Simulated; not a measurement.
# Sn3NiSr, r2SCAN: a self-consistent calculation at fixed positions

Program: an electronic-structure code (development build), plane waves with its own PAW datasets. The cell is a slab in vacuum. It was generated, and needn't be a real material.

## Input

Lengths are in Å, energies in eV and positions fractional. Keys for the starting density, mixing and convergence are left out.

```yaml
crystal:
  lattice:
    - [4.861309, 0.0, 0.0]
    - [0.005667, 4.90784, 0.0]
    - [0.0, 0.0, 21.25857273]
  atoms:
    - { symbol: Sn, position: [0.216315, 0.652324, 0.6001613] }
    - { symbol: Sn, position: [0.683725, 0.215219, 0.59940407] }
    - { symbol: Sn, position: [0.77076, 0.725566, 0.49990192] }
    - { symbol: Ni, position: [0.720477, 0.722314, 0.3998387], spin: 2.0 }
    - { symbol: Sr, position: [0.190935, 0.210177, 0.47130502] }
kpoints:
  mp_grid: { grid: [4, 4, 1], shift: [0.5, 0.5, 0.0] }
magnetization:
  spin_polarized: true
scf:
  occupations: { method: fermi_dirac, width: 0.0827 }
hamiltonian:
  pseudopotentials: { kind: paw }
  xc: r2scan
efield:
  axis: 3
  dipole_correction: true
basis:
  ecutwfc: 500
```

## Result

- Free energy: -27513.3978 eV per cell, -5502.6796 eV per atom (its zero depends on the PAW datasets)
- Energy extrapolated to zero smearing: -27513.3667 eV per cell
- Valence electrons: 70
- k-points at the start of the run: 8
- Spin: collinear, with every site's spin moment under 0.01 μB

Electrons near each atom are the smooth valence density's integral over a sphere (radii in Å: Sn 1.40, Ni 1.38, Sr 1.40). The spheres may overlap, only waves up to 11 Å⁻¹ are summed, and the values aren't ionic charges.

| Atom | Electrons |
|---|---|
| Sn 1 | 12.09 |
| Sn 2 | 12.09 |
| Sn 3 | 12.50 |
| Ni 4 | 17.51 |
| Sr 5 | 7.98 |

Long-wave Fourier components of the smooth valence density, as the integral over the cell of the density times exp(-iG·r), in electrons:

| h k l | d, Å | Re | Im |
|---|---|---|---|
| 0 0 1 | 21.259 | -60.3 | 3.95 |
| 0 0 2 | 10.629 | 35.6 | -5.29 |
| 0 0 3 | 7.086 | -6.80 | 3.19 |
| 0 0 4 | 5.315 | -14.6 | 1.00 |
| 0 1 0 | 4.908 | -6.71 | 18.3 |
| 1 0 0 | 4.861 | -1.09 | 19.6 |
| 0 1 1 | 4.782 | 14.5 | -16.6 |
| 0 1 -1 | 4.782 | -3.70 | -14.7 |
| 1 0 1 | 4.739 | 8.79 | -16.7 |
| 1 0 -1 | 4.739 | -8.38 | -16.8 |
| 0 1 2 | 4.456 | -16.3 | 10.4 |
| 0 1 -2 | 4.456 | 12.1 | 7.26 |
| 1 0 2 | 4.421 | -11.3 | 9.57 |
| 1 0 -2 | 4.421 | 15.3 | 9.52 |

This state isn't known to be the ground state.
